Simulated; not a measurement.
# Cl4Re2, PBEsol: a self-consistent calculation at fixed positions

Program: an electronic-structure code (development build), plane waves with its own PAW datasets. The cell is a slab in vacuum. It was generated, and needn't be a real material.

## Input

Lengths are in Å, energies in eV and positions fractional. Keys for the starting density, mixing and convergence are left out.

```yaml
crystal:
  lattice:
    - [5.569602, 0.0, 0.0]
    - [0.035476, 5.65549, 0.0]
    - [0.0, 0.0, 20.0036499]
  atoms:
    - { symbol: Cl, position: [0.06989, 0.153673, 0.39725977] }
    - { symbol: Cl, position: [0.552565, 0.266632, 0.52225352] }
    - { symbol: Cl, position: [0.999228, 0.666001, 0.53771693] }
    - { symbol: Cl, position: [0.544694, 0.700463, 0.39698797] }
    - { symbol: Re, position: [0.79572, 0.438476, 0.58744292] }
    - { symbol: Re, position: [0.313664, 0.477151, 0.60301204] }
kpoints:
  mp_grid: { grid: [3, 3, 1], shift: [0.0, 0.0, 0.0] }
magnetization:
  spin_polarized: false
scf:
  occupations: { method: fermi_dirac }
hamiltonian:
  pseudopotentials: { kind: paw }
  xc: pbesol
basis:
  ecutwfc: 420
```

## Result

- Free energy: -25706.3775 eV per cell, -4284.3962 eV per atom (its zero depends on the PAW datasets)
- Energy extrapolated to zero smearing: -25706.1292 eV per cell
- Valence electrons: 58
- k-points at the start of the run: 5
- Spin: not polarised

Electrons near each atom are the smooth valence density's integral over a sphere (radii in Å: Cl 1.28, Re 1.40). The spheres may overlap, only waves up to 11 Å⁻¹ are summed, and the values aren't ionic charges.

| Atom | Electrons |
|---|---|
| Cl 1 | 5.90 |
| Cl 2 | 6.35 |
| Cl 3 | 6.58 |
| Cl 4 | 5.90 |
| Re 5 | 14.06 |
| Re 6 | 13.30 |

Long-wave Fourier components of the smooth valence density, as its integral over the cell times exp(-iG·r), in electrons:

| h k l | d, Å | Re | Im |
|---|---|---|---|
| 0 0 1 | 20.004 | -48.8 | 10.6 |
| 0 0 2 | 10.002 | 25.8 | -17.9 |
| 0 0 3 | 6.668 | 0.20 | 20.0 |
| 0 1 0 | 5.655 | -25.6 | -6.43 |
| 1 0 0 | 5.569 | -1.36 | 1.48 |
| 0 1 1 | 5.442 | 24.9 | -9.29 |
| 0 1 -1 | 5.442 | 17.8 | 20.3 |
| 1 0 1 | 5.365 | 0.78 | -2.43 |
| 1 0 -1 | 5.365 | 1.07 | -1.81 |
| 0 0 4 | 5.001 | -18.6 | -17.2 |
| 0 1 2 | 4.923 | -16.2 | 20.3 |
| 0 1 -2 | 4.923 | -4.99 | -26.8 |
| 1 0 2 | 4.866 | 0.98 | 3.66 |
| 1 0 -2 | 4.866 | -0.84 | 3.36 |

This state isn't known to be the ground state.
